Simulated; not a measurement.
# Se2Cr, a composed functional: a self-consistent calculation at fixed positions

Program: an electronic-structure code (development build), plane waves with its own PAW datasets. The cell is a crystal's, with a point defect. It was generated, and needn't be a real material.

## Input

Lengths are in Å, energies in eV and positions fractional. Keys for the starting density, mixing and convergence are left out.

```yaml
crystal:
  lattice:
    - [-0.018743, 3.790667, 0.089324]
    - [3.162982, -1.911567, -0.025937]
    - [-1.101109, 1.727029, -7.204721]
  atoms:
    - { symbol: Se, position: [0.755139, 0.732013, 0.182037] }
    - { symbol: Se, position: [0.252149, 0.27253, 0.806397] }
    - { symbol: Cr, position: [0.497629, 0.010322, 0.992999], spin: 3.0 }
kpoints:
  mp_grid: { grid: [3, 4, 2], shift: [0, 0, 0] }
magnetization:
  spin_polarized: true
scf:
  occupations: { method: fermi_dirac }
hamiltonian:
  pseudopotentials: { kind: paw }
  xc:
    exchange: pbe
    correlation: pbe
    exx: { coeff: 0.176, omega: 0.331 }
basis:
  ecutwfc: 420
```

## Result

The hybrid ran on the mesh above. Its free energy and density were then corrected to a 6×6×3 mesh, by adding the change that a PBE run showed between the two meshes.

- Free energy: -14318.3915 eV per cell, -4772.7972 eV per atom (its zero depends on the PAW datasets)
- Valence electrons: 46
- k-points at the start of the run: 14
- Spin: collinear
- Total spin moment of the cell: about 2.2 μB

Electrons near each atom are the smooth valence density's integral over a sphere (radii in Å: Se 1.40, Cr 1.40). The spheres may overlap, only waves up to 11 Å⁻¹ are summed, and the values aren't ionic charges. The spin moments are the program's own, from other spheres that don't overlap.

| Atom | Electrons | Spin moment, μB |
|---|---|---|
| Se 1 | 14.97 | -0.30 |
| Se 2 | 14.98 | -0.29 |
| Cr 3 | 13.30 | 2.89 |

Long-wave Fourier components of the smooth valence density, as the integral over the cell of the density times exp(-iG·r), in electrons:

| h k l | d, Å | Re | Im |
|---|---|---|---|
| 0 0 1 | 7.237 | 24.1 | 0.97 |
| 0 0 2 | 3.618 | -6.67 | -0.33 |
| 1 0 0 | 3.219 | -9.54 | -0.15 |
| 1 -1 1 | 3.209 | -3.95 | -1.05 |
| 1 -1 0 | 3.154 | 12.6 | -0.97 |
| 0 1 0 | 3.115 | 6.70 | -0.58 |
| 1 0 1 | 3.059 | 11.0 | -0.29 |
| 0 1 -1 | 3.038 | -11.8 | 0.04 |
| 1 0 -1 | 2.836 | -28.2 | 1.40 |
| 1 -1 2 | 2.754 | -24.9 | -2.52 |
| 0 1 1 | 2.713 | 26.2 | 0.20 |
| 1 -1 -1 | 2.653 | 1.52 | -0.78 |
| 0 1 -2 | 2.566 | -3.57 | -0.25 |
| 1 0 2 | 2.536 | 5.25 | -0.18 |

This state isn't known to be the ground state. The atoms' spin moments are those before the correction to the finer mesh.
